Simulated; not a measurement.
# Rb2F8Au2, a composed functional: a self-consistent calculation at fixed positions

Program: an electronic-structure code (development build), plane waves with its own PAW datasets. The cell matches entry 1510144 of the Crystallography Open Database, at 1.002 times its volume per atom.

## Input

Lengths are in Å, energies in eV and positions fractional. Keys for the starting density, mixing and convergence are left out.

```yaml
crystal:
  lattice:
    - [0.0, 6.183194, 0.0]
    - [6.183194, 0.0, 0.0]
    - [3.091597, 3.091597, -5.928062]
  atoms:
    - { symbol: Rb, position: [0.25, 0.25, 0.5] }
    - { symbol: Rb, position: [0.75, 0.75, 0.5] }
    - { symbol: F, position: [0.781, 0.281, 0.762] }
    - { symbol: F, position: [0.281, 0.457, 0.762] }
    - { symbol: F, position: [0.457, 0.957, 0.762] }
    - { symbol: F, position: [0.957, 0.781, 0.762] }
    - { symbol: F, position: [0.719, 0.543, 0.238] }
    - { symbol: F, position: [0.219, 0.719, 0.238] }
    - { symbol: F, position: [0.043, 0.219, 0.238] }
    - { symbol: F, position: [0.543, 0.043, 0.238] }
    - { symbol: Au, position: [0.5, 0.0, 0.0] }
    - { symbol: Au, position: [0.0, 0.5, 0.0] }
kpoints:
  mp_grid: { grid: [4, 4, 3], shift: [0.0, 0.0, 0.5] }
magnetization:
  spin_polarized: false
scf:
  occupations: { method: fermi_dirac, width: 0.0261 }
  lower_state_search: "off"
hamiltonian:
  pseudopotentials: { kind: paw }
  xc: { exchange: { rpbe: 0.24, rpw86: 0.76 }, correlation: lda }
basis:
  ecutwfc: 420
```

## Result

- Free energy: -39878.4220 eV per cell, -3323.2018 eV per atom (its zero depends on the PAW datasets)
- Energy extrapolated to zero smearing: -39878.4220 eV per cell
- Valence electrons: 112
- k-points at the start of the run: 17
- Spin: not polarised

Electrons near each atom are the smooth valence density's integral over a sphere (radii in Å: Rb 1.40, F 0.96, Au 1.40). The spheres may overlap, only waves up to 11 Å⁻¹ are summed, and the values aren't ionic charges.

| Atom | Electrons |
|---|---|
| Rb 1 | 7.48 |
| Rb 2 | 7.48 |
| F 3 | 6.67 |
| F 4 | 6.67 |
| F 5 | 6.67 |
| F 6 | 6.67 |
| F 7 | 6.67 |
| F 8 | 6.67 |
| F 9 | 6.67 |
| F 10 | 6.67 |
| Au 11 | 17.85 |
| Au 12 | 17.85 |

Long-wave Fourier components of the smooth valence density, as its integral over the cell times exp(-iG·r), in electrons:

| h k l | d, Å | Re | Im |
|---|---|---|---|
| 0 0 1 | 5.928 | 22.4 | 0.00 |
| 1 1 1 | 4.372 | -31.0 | 0.00 |
| 1 -1 0 | 4.372 | -31.0 | 0.00 |
| 1 1 0 | 3.519 | -36.9 | 0.00 |
| 1 1 2 | 3.519 | -36.9 | 0.00 |
| 1 -1 1 | 3.519 | -36.9 | 0.00 |
| 1 -1 -1 | 3.519 | -36.9 | 0.00 |
| 0 2 1 | 3.092 | 12.3 | 0.00 |
| 2 0 1 | 3.092 | 12.3 | 0.00 |
| 0 0 2 | 2.964 | -11.9 | 0.00 |
| 0 2 0 | 2.741 | 12.2 | 0.00 |
| 0 2 2 | 2.741 | 12.2 | 0.00 |
| 2 0 0 | 2.741 | 12.2 | 0.00 |
| 2 0 2 | 2.741 | 12.2 | 0.00 |

This state isn't known to be the ground state.
